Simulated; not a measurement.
# S2CuSc, PBE: a self-consistent calculation at fixed positions

Program: an electronic-structure code (development build), plane waves with its own PAW datasets. The cell is strained, with displaced atoms. It was generated, and needn't be a real material.

## Input

Lengths are in Å, energies in eV and positions fractional. Keys for the starting density, mixing and convergence are left out.

```yaml
crystal:
  lattice:
    - [1.900154, 3.195473, -0.075849]
    - [-1.866897, 3.176272, -0.106685]
    - [0.050367, -0.172139, 6.181646]
  atoms:
    - { symbol: S, position: [0.333661, 0.314296, 0.772613] }
    - { symbol: S, position: [0.665027, 0.684014, 0.261596] }
    - { symbol: Cu, position: [0.31966, 0.343739, 0.41734] }
    - { symbol: Sc, position: [6.0e-06, 0.001889, 0.000452] }
kpoints:
  mp_grid: { grid: [6, 6, 3], shift: [0.0, 0.0, 0.5] }
magnetization:
  spin_polarized: false
scf:
  occupations: { method: fermi_dirac }
  lower_state_search: "off"
hamiltonian:
  pseudopotentials: { kind: paw }
  xc: pbe
basis:
  ecutwfc: 420
```

## Result

- Free energy: -10570.2085 eV per cell, -2642.5521 eV per atom (its zero depends on the PAW datasets)
- Energy extrapolated to zero smearing: -10570.2076 eV per cell
- Valence electrons: 42
- k-points at the start of the run: 56
- Spin: not polarised

Electrons near each atom are the smooth valence density's integral over a sphere (radii in Å: S 1.32, Cu 1.40, Sc 1.40). The spheres may overlap, only waves up to 11 Å⁻¹ are summed, and the values aren't ionic charges.

| Atom | Electrons |
|---|---|
| S 1 | 5.48 |
| S 2 | 5.50 |
| Cu 3 | 18.75 |
| Sc 4 | 9.52 |

Long-wave Fourier components of the smooth valence density, as the integral over the cell of the density times exp(-iG·r), in electrons:

| h k l | d, Å | Re | Im |
|---|---|---|---|
| 0 0 1 | 6.173 | -5.70 | -8.75 |
| 1 0 0 | 3.257 | -2.76 | -13.7 |
| 0 1 0 | 3.226 | -4.08 | -12.6 |
| 1 1 0 | 3.182 | -4.61 | 12.6 |
| 0 0 2 | 3.087 | 8.49 | 13.9 |
| 0 1 -1 | 2.911 | 14.3 | 5.82 |
| 1 0 -1 | 2.898 | 13.4 | 7.77 |
| 1 1 -1 | 2.896 | 10.3 | -13.9 |
| 1 0 1 | 2.864 | 8.91 | 13.7 |
| 0 1 1 | 2.810 | 11.1 | 13.6 |
| 1 1 1 | 2.765 | 14.3 | -6.50 |
| 1 1 -2 | 2.281 | 12.6 | 11.4 |
| 0 1 -2 | 2.280 | -6.91 | 0.86 |
| 1 0 -2 | 2.257 | -6.59 | -0.90 |

This state isn't known to be the ground state.
